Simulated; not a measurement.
# Ag4P7I, a composed functional: a self-consistent calculation at fixed positions

Program: an electronic-structure code (development build), plane waves with its own PAW datasets. The system is an isolated atom, molecule or cluster in a periodic box.

## Input

Lengths are in Å, energies in eV and positions fractional. Keys for the starting density, mixing and convergence are left out.

```yaml
crystal:
  lattice:
    - [16.416334, 0.0, 0.0]
    - [0.0, 19.731582, 0.0]
    - [0.0, 0.0, 15.403859]
  atoms:
    - { symbol: Ag, position: [0.446119703, 0.537245679, 0.492242033] }
    - { symbol: P, position: [0.395648532, 0.652701787, 0.55135208] }
    - { symbol: P, position: [0.434420046, 0.438229424, 0.385258744] }
    - { symbol: Ag, position: [0.408597934, 0.738559625, 0.443130284] }
    - { symbol: I, position: [0.44020547, 0.466252365, 0.65029989] }
    - { symbol: Ag, position: [0.520156104, 0.355893153, 0.564088935] }
    - { symbol: P, position: [0.594099583, 0.52983733, 0.506452825] }
    - { symbol: P, position: [0.422040754, 0.34763793, 0.453768102] }
    - { symbol: P, position: [0.621077243, 0.413743621, 0.483731135] }
    - { symbol: P, position: [0.314237755, 0.734426046, 0.334892189] }
    - { symbol: P, position: [0.504207437, 0.261440375, 0.665107811] }
    - { symbol: Ag, position: [0.685762245, 0.606832709, 0.41406359] }
kpoints:
  mp_grid: { grid: [1, 1, 1], shift: [0.0, 0.0, 0.0] }
magnetization:
  spin_polarized: false
scf:
  occupations: { method: fermi_dirac, width: 0.0261 }
  lower_state_search: "off"
hamiltonian:
  pseudopotentials: { kind: paw }
  xc: { exchange: { pbe: 0.9, rpbe: 0.1 }, correlation: pbe }
basis:
  ecutwfc: 420
```

## Result

- Free energy: -43155.0047 eV per cell, -3596.2504 eV per atom (its zero depends on the PAW datasets)
- Energy extrapolated to zero smearing: -43154.9761 eV per cell
- Valence electrons: 128
- k-points at the start of the run: 1
- Spin: not polarised

Electrons near each atom are the smooth valence density's integral over a sphere (radii in Å: Ag 1.40, P 1.39, I 1.40). The spheres may overlap, only waves up to 11 Å⁻¹ are summed, and the values aren't ionic charges.

| Atom | Electrons |
|---|---|
| Ag 1 | 18.05 |
| P 2 | 4.06 |
| P 3 | 4.32 |
| Ag 4 | 18.08 |
| I 5 | 15.05 |
| Ag 6 | 18.23 |
| P 7 | 4.23 |
| P 8 | 4.42 |
| P 9 | 4.16 |
| P 10 | 4.02 |
| P 11 | 3.90 |
| Ag 12 | 17.84 |

Long-wave Fourier components of the smooth valence density, as its integral over the cell times exp(-iG·r), in electrons:

| h k l | d, Å | Re | Im |
|---|---|---|---|
| 0 1 0 | 19.732 | -82.3 | 12.9 |
| 1 0 0 | 16.416 | -101 | -8.57 |
| 0 0 1 | 15.404 | -106 | 0.63 |
| 1 1 0 | 12.620 | 72.9 | -2.88 |
| 1 -1 0 | 12.620 | 58.8 | -1.82 |
| 0 1 1 | 12.142 | 94.0 | -18.7 |
| 0 1 -1 | 12.142 | 43.5 | -7.36 |
| 1 0 1 | 11.233 | 88.8 | -4.06 |
| 1 0 -1 | 11.233 | 80.3 | 13.9 |
| 0 2 0 | 9.866 | 10.4 | 1.05 |
| 1 1 1 | 9.762 | -88.3 | 15.9 |
| 1 1 -1 | 9.762 | -33.7 | -2.25 |
| 1 -1 1 | 9.762 | -39.9 | 10.5 |
| 1 -1 -1 | 9.762 | -58.0 | -9.90 |

This state isn't known to be the ground state.
